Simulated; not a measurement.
# F8Ag2Ba2, PBE: a self-consistent calculation at fixed positions

Program: an electronic-structure code (development build), plane waves with its own PAW datasets. The cell is a known structure type with other elements put in, at an estimated volume. It was generated, and needn't be a real material.

## Input

Lengths are in Å, energies in eV and positions fractional. Keys for the starting density, mixing and convergence are left out.

```yaml
crystal:
  lattice:
    - [0.0, 5.909987, 0.0]
    - [5.909987, 0.0, 0.0]
    - [2.954993, 2.954993, -5.632623]
  atoms:
    - { symbol: F, position: [0.798, 0.298, 0.746] }
    - { symbol: F, position: [0.298, 0.456, 0.746] }
    - { symbol: F, position: [0.456, 0.956, 0.746] }
    - { symbol: F, position: [0.956, 0.798, 0.746] }
    - { symbol: F, position: [0.702, 0.544, 0.254] }
    - { symbol: F, position: [0.202, 0.702, 0.254] }
    - { symbol: F, position: [0.044, 0.202, 0.254] }
    - { symbol: F, position: [0.544, 0.044, 0.254] }
    - { symbol: Ag, position: [0.5, 0.0, 0.0] }
    - { symbol: Ag, position: [0.0, 0.5, 0.0] }
    - { symbol: Ba, position: [0.25, 0.25, 0.5] }
    - { symbol: Ba, position: [0.75, 0.75, 0.5] }
kpoints:
  mp_grid: { grid: [4, 4, 3], shift: [0.5, 0.5, 0.5] }
magnetization:
  spin_polarized: false
scf:
  occupations: { method: fermi_dirac }
  lower_state_search: "off"
hamiltonian:
  pseudopotentials: { kind: paw }
  xc: pbe
basis:
  ecutwfc: 420
```

## Result

- Free energy: -33554.4546 eV per cell, -2796.2046 eV per atom (its zero depends on the PAW datasets)
- Energy extrapolated to zero smearing: -33554.3291 eV per cell
- Valence electrons: 114
- k-points at the start of the run: 16
- Spin: not polarised

Electrons near each atom are the smooth valence density's integral over a sphere (radii in Å: F 0.96, Ag 1.40, Ba 1.40). The spheres may overlap, only waves up to 11 Å⁻¹ are summed, and the values aren't ionic charges.

| Atom | Electrons |
|---|---|
| F 1 | 6.71 |
| F 2 | 6.71 |
| F 3 | 6.71 |
| F 4 | 6.71 |
| F 5 | 6.71 |
| F 6 | 6.71 |
| F 7 | 6.71 |
| F 8 | 6.71 |
| Ag 9 | 18.23 |
| Ag 10 | 18.23 |
| Ba 11 | 7.42 |
| Ba 12 | 7.42 |

Long-wave Fourier components of the smooth valence density, as its integral over the cell times exp(-iG·r), in electrons:

| h k l | d, Å | Re | Im |
|---|---|---|---|
| 0 0 1 | 5.633 | 17.7 | 0.00 |
| 1 1 1 | 4.179 | -30.4 | 0.00 |
| 1 -1 0 | 4.179 | -30.4 | 0.00 |
| 1 1 2 | 3.356 | -35.1 | 0.00 |
| 1 1 0 | 3.356 | -35.1 | 0.00 |
| 1 -1 1 | 3.356 | -35.1 | 0.00 |
| 1 -1 -1 | 3.356 | -35.1 | 0.00 |
| 0 2 1 | 2.955 | 7.62 | 0.00 |
| 2 0 1 | 2.955 | 7.62 | 0.00 |
| 0 0 2 | 2.816 | -12.3 | 0.00 |
| 0 2 2 | 2.617 | 17.8 | 0.00 |
| 2 0 2 | 2.617 | 17.8 | 0.00 |
| 0 2 0 | 2.617 | 17.8 | 0.00 |
| 2 0 0 | 2.617 | 17.8 | 0.00 |

This state isn't known to be the ground state.
